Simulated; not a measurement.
# PbCu6O8, r2SCAN +U: a self-consistent calculation at fixed positions

Program: an electronic-structure code (development build), plane waves with its own PAW datasets. The cell is a slab in vacuum. It was generated, and needn't be a real material.

## Input

Lengths are in Å, energies in eV and positions fractional. Keys for the starting density, mixing and convergence are left out.

```yaml
crystal:
  lattice:
    - [5.925175, 0.0, 0.0]
    - [-2.777489, 10.050876, 0.0]
    - [0.0, 0.0, 13.007436]
  atoms:
    - { symbol: Pb, position: [0.238354, 0.594249, 0.171116] }
    - { symbol: Cu, position: [0.602992, 0.828227, 0.07744] }
    - { symbol: Cu, position: [0.737586, 0.096594, 0.172432] }
    - { symbol: Cu, position: [0.243602, 0.096885, 0.169937] }
    - { symbol: Cu, position: [0.103174, 0.827269, 0.074878] }
    - { symbol: Cu, position: [0.733279, 0.597622, 0.172704] }
    - { symbol: Cu, position: [0.099493, 0.326737, 0.074581] }
    - { symbol: O, position: [0.4181, 0.961886, 0.119862] }
    - { symbol: O, position: [0.783773, 0.687962, 0.029716] }
    - { symbol: O, position: [0.78493, 0.189696, 0.028066] }
    - { symbol: O, position: [0.28216, 0.191402, 0.023584] }
    - { symbol: O, position: [0.423823, 0.466117, 0.119059] }
    - { symbol: O, position: [0.9139, 0.458767, 0.12366] }
    - { symbol: O, position: [0.287777, 0.689621, 0.027177] }
    - { symbol: O, position: [0.920552, 0.957976, 0.121698] }
  symmetry: { detect: false, time_reversal: true }
kpoints:
  mp_grid: { grid: [3, 2, 1], shift: [0.5, 0.0, 0.0] }
magnetization:
  spin_polarized: true
scf:
  occupations: { method: cold, width: 0.0366 }
  lower_state_search: "off"
hamiltonian:
  pseudopotentials: { kind: paw }
  xc: r2scan
  hubbard:
    projectors: all-electron-ortho-atomic
    sites: [{ species: Cu, l: d, u: 3.92, j: 0.85 }]
basis:
  ecutwfc: 500
```

## Result

- Free energy: -56228.8694 eV per cell, -3748.5913 eV per atom (its zero depends on the PAW datasets)
- Energy extrapolated to zero smearing: -56228.8673 eV per cell
- Valence electrons: 176
- k-points at the start of the run: 4
- Spin: collinear
- Total spin moment of the cell: about 0.4 μB

Electrons near each atom are the smooth valence density's integral over a sphere (radii in Å: Pb 1.40, Cu 1.40, O 0.95). The spheres may overlap, only waves up to 11 Å⁻¹ are summed, and the values aren't ionic charges. The spin moments are the program's own, from other spheres that don't overlap.

| Atom | Electrons | Spin moment, μB |
|---|---|---|
| Pb 1 | 12.25 | -0.02 |
| Cu 2 | 18.35 | -0.52 |
| Cu 3 | 18.21 | 0.21 |
| Cu 4 | 18.21 | 0.25 |
| Cu 5 | 18.36 | -0.54 |
| Cu 6 | 18.28 | -0.30 |
| Cu 7 | 18.29 | 0.53 |
| O 8 | 5.55 | 0.18 |
| O 9 | 5.40 | -0.70 |
| O 10 | 5.27 | 1.11 |
| O 11 | 5.27 | 1.09 |
| O 12 | 5.57 | -0.23 |
| O 13 | 5.53 | -0.28 |
| O 14 | 5.53 | -0.39 |
| O 15 | 5.55 | 0.05 |

Long-wave Fourier components of the smooth valence density, as the integral over the cell of the density times exp(-iG·r), in electrons:

| h k l | d, Å | Re | Im |
|---|---|---|---|
| 0 0 1 | 13.007 | 123 | -107 |
| 0 1 0 | 10.051 | 12.9 | 13.2 |
| 0 1 1 | 7.953 | 14.6 | 4.65 |
| 0 1 -1 | 7.953 | 4.72 | 20.3 |
| 0 0 2 | 6.504 | 17.6 | -128 |
| 1 0 0 | 5.711 | 12.1 | -3.97 |
| 1 -1 0 | 5.654 | 6.41 | 12.4 |
| 0 1 2 | 5.460 | 12.0 | -0.71 |
| 0 1 -2 | 5.460 | -7.95 | 21.1 |
| 1 0 1 | 5.229 | 12.9 | -11.0 |
| 1 0 -1 | 5.229 | 9.66 | -1.68 |
| 1 -1 1 | 5.186 | 7.89 | 8.01 |
| 1 -1 -1 | 5.186 | 0.57 | 17.0 |
| 0 2 0 | 5.025 | -3.29 | -20.4 |

This state isn't known to be the ground state.
